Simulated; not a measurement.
# Pb2Fe4O8, PBE +U: a self-consistent calculation at fixed positions

Program: an electronic-structure code (development build), plane waves with its own PAW datasets. The cell is a known structure type with other elements put in, at an estimated volume. It was generated, and needn't be a real material.

## Input

Lengths are in Å, energies in eV and positions fractional. Keys for the starting density, mixing and convergence are left out.

```yaml
crystal:
  lattice:
    - [-8.27099789, 0.0, 0.0]
    - [0.0, 0.0, 5.03493988]
    - [0.0, 4.54494916, 2.51746994]
  atoms:
    - { symbol: Pb, position: [0.75, 0.9697, 0.0564] }
    - { symbol: Pb, position: [0.25, 0.0261, 0.9436] }
    - { symbol: Fe, position: [0.9476, 0.2871, 0.3452], spin: 4.0 }
    - { symbol: Fe, position: [0.0524, 0.6323, 0.6548], spin: 4.0 }
    - { symbol: Fe, position: [0.5524, 0.2871, 0.3452], spin: 4.0 }
    - { symbol: Fe, position: [0.4476, 0.6323, 0.6548], spin: 4.0 }
    - { symbol: O, position: [0.9405, 0.631, 0.3652] }
    - { symbol: O, position: [0.0595, 0.9962, 0.6348] }
    - { symbol: O, position: [0.5595, 0.631, 0.3652] }
    - { symbol: O, position: [0.4405, 0.9962, 0.6348] }
    - { symbol: O, position: [0.0, 0.3257, 0.0] }
    - { symbol: O, position: [0.5, 0.3257, 0.0] }
    - { symbol: O, position: [0.75, 0.1309, 0.3812] }
    - { symbol: O, position: [0.25, 0.5121, 0.6188] }
kpoints:
  mp_grid: { grid: [2, 4, 4], shift: [0.0, 0.0, 0.0] }
magnetization:
  spin_polarized: true
scf:
  occupations: { method: fermi_dirac }
hamiltonian:
  pseudopotentials: { kind: paw }
  xc: pbe
  hubbard:
    projectors: all-electron-ortho-atomic
    sites: [{ species: Fe, l: d, u_eff: 4.55 }]
basis:
  ecutwfc: 420
```

## Result

- Free energy: -46261.1437 eV per cell, -3304.3674 eV per atom (its zero depends on the PAW datasets)
- Energy extrapolated to zero smearing: -46261.1437 eV per cell
- Valence electrons: 140
- k-points at the start of the run: 20 (the crystal's symmetry wasn't imposed)
- Spin: collinear
- Total spin moment of the cell: about 0.0 μB

Electrons near each atom are the smooth valence density's integral over a sphere (radii in Å: Pb 1.40, Fe 1.40, O 0.95). The spheres may overlap, only waves up to 11 Å⁻¹ are summed, and the values aren't ionic charges. The spin moments are the program's own, from other spheres that don't overlap.

| Atom | Electrons | Spin moment, μB |
|---|---|---|
| Pb 1 | 11.99 | 0.00 |
| Pb 2 | 11.99 | 0.00 |
| Fe 3 | 17.27 | 3.42 |
| Fe 4 | 17.27 | -3.42 |
| Fe 5 | 17.27 | -3.42 |
| Fe 6 | 17.27 | 3.42 |
| O 7 | 5.83 | 0.00 |
| O 8 | 5.83 | 0.00 |
| O 9 | 5.83 | 0.00 |
| O 10 | 5.83 | 0.00 |
| O 11 | 5.82 | 0.00 |
| O 12 | 5.82 | 0.00 |
| O 13 | 5.85 | 0.00 |
| O 14 | 5.85 | 0.00 |

Long-wave Fourier components of the smooth valence density, as its integral over the cell times exp(-iG·r), in electrons:

| h k l | d, Å | Re | Im |
|---|---|---|---|
| 0 0 1 | 4.545 | -22.2 | 0.00 |
| 0 1 0 | 4.404 | -7.19 | -10.8 |
| 0 1 1 | 4.404 | -7.19 | -10.8 |
| 2 0 0 | 4.136 | 36.9 | 0.00 |
| 1 0 1 | 3.983 | 32.7 | 0.00 |
| 1 0 -1 | 3.983 | -32.7 | 0.00 |
| 1 1 0 | 3.888 | 12.3 | 5.89 |
| 1 1 1 | 3.888 | -12.3 | -5.89 |
| 1 -1 0 | 3.888 | -12.3 | 5.89 |
| 1 -1 -1 | 3.888 | 12.3 | -5.89 |
| 2 0 1 | 3.059 | -27.4 | 0.00 |
| 2 0 -1 | 3.059 | -27.4 | 0.00 |
| 2 1 0 | 3.015 | -31.5 | -4.41 |
| 2 1 1 | 3.015 | -31.5 | -4.41 |

This state isn't known to be the ground state.
